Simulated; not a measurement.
# Ti4Ca2O8, PBE: a self-consistent calculation at fixed positions

Program: an electronic-structure code (development build), plane waves with its own PAW datasets. The cell is disordered. It was generated, and needn't be a real material.

## Input

Lengths are in Å, energies in eV and positions fractional. Keys for the starting density, mixing and convergence are left out.

```yaml
crystal:
  lattice:
    - [5.834873, -0.045911, 0.320872]
    - [-0.735066, 5.2498, 0.815576]
    - [-0.158435, 0.452812, 5.450258]
  atoms:
    - { symbol: Ti, position: [0.714836, 0.071138, 0.781456] }
    - { symbol: Ti, position: [0.601649, 0.558468, 0.564316] }
    - { symbol: Ti, position: [0.173707, 0.270374, 0.795203] }
    - { symbol: Ti, position: [0.284045, 0.793279, 0.772225] }
    - { symbol: Ca, position: [0.721639, 0.243564, 0.239836] }
    - { symbol: Ca, position: [0.16164, 0.575043, 0.292797] }
    - { symbol: O, position: [0.0492, 0.966178, 0.495481] }
    - { symbol: O, position: [0.349263, 0.290446, 0.139062] }
    - { symbol: O, position: [0.972023, 0.526036, 0.941577] }
    - { symbol: O, position: [0.507557, 0.849216, 0.233851] }
    - { symbol: O, position: [0.96566, 0.621809, 0.640299] }
    - { symbol: O, position: [0.427162, 0.1766, 0.541067] }
    - { symbol: O, position: [0.986601, 0.006031, 0.130924] }
    - { symbol: O, position: [0.743806, 0.672198, 0.991867] }
kpoints:
  mp_grid: { grid: [3, 4, 4], shift: [0.5, 0.0, 0.5] }
magnetization:
  spin_polarized: false
scf:
  occupations: { method: fermi_dirac }
  lower_state_search: "off"
hamiltonian:
  pseudopotentials: { kind: paw }
  xc: pbe
basis:
  ecutwfc: 420
```

## Result

- Free energy: -18163.3472 eV per cell, -1297.3819 eV per atom (its zero depends on the PAW datasets)
- Energy extrapolated to zero smearing: -18163.1627 eV per cell
- Valence electrons: 116
- k-points at the start of the run: 24
- Spin: not polarised

Electrons near each atom are the smooth valence density's integral over a sphere (radii in Å: Ti 1.40, Ca 1.40, O 0.95). The spheres may overlap, only waves up to 11 Å⁻¹ are summed, and the values aren't ionic charges.

| Atom | Electrons |
|---|---|
| Ti 1 | 10.85 |
| Ti 2 | 10.90 |
| Ti 3 | 11.06 |
| Ti 4 | 11.02 |
| Ca 5 | 8.90 |
| Ca 6 | 8.80 |
| O 7 | 5.45 |
| O 8 | 5.51 |
| O 9 | 5.68 |
| O 10 | 5.52 |
| O 11 | 5.63 |
| O 12 | 5.63 |
| O 13 | 5.50 |
| O 14 | 5.47 |

Long-wave Fourier components of the smooth valence density, as its integral over the cell times exp(-iG·r), in electrons:

| h k l | d, Å | Re | Im |
|---|---|---|---|
| 1 0 0 | 5.779 | 2.48 | -2.22 |
| 0 0 1 | 5.307 | -0.38 | 11.0 |
| 0 1 0 | 5.155 | -2.26 | -0.72 |
| 0 1 1 | 4.247 | -1.38 | -1.40 |
| 1 -1 0 | 4.161 | -2.83 | -0.67 |
| 1 0 1 | 4.030 | 11.1 | 5.04 |
| 1 0 -1 | 3.798 | 4.67 | -0.82 |
| 1 1 0 | 3.595 | -1.68 | 4.89 |
| 1 -1 -1 | 3.548 | -3.30 | 9.12 |
| 0 1 -1 | 3.318 | 4.35 | -3.29 |
| 1 1 1 | 3.309 | -4.63 | -5.64 |
| 1 -1 1 | 3.056 | -1.40 | 8.52 |
| 2 0 0 | 2.890 | -5.33 | -11.1 |
| 1 1 -1 | 2.727 | -13.2 | 6.01 |

This state isn't known to be the ground state.
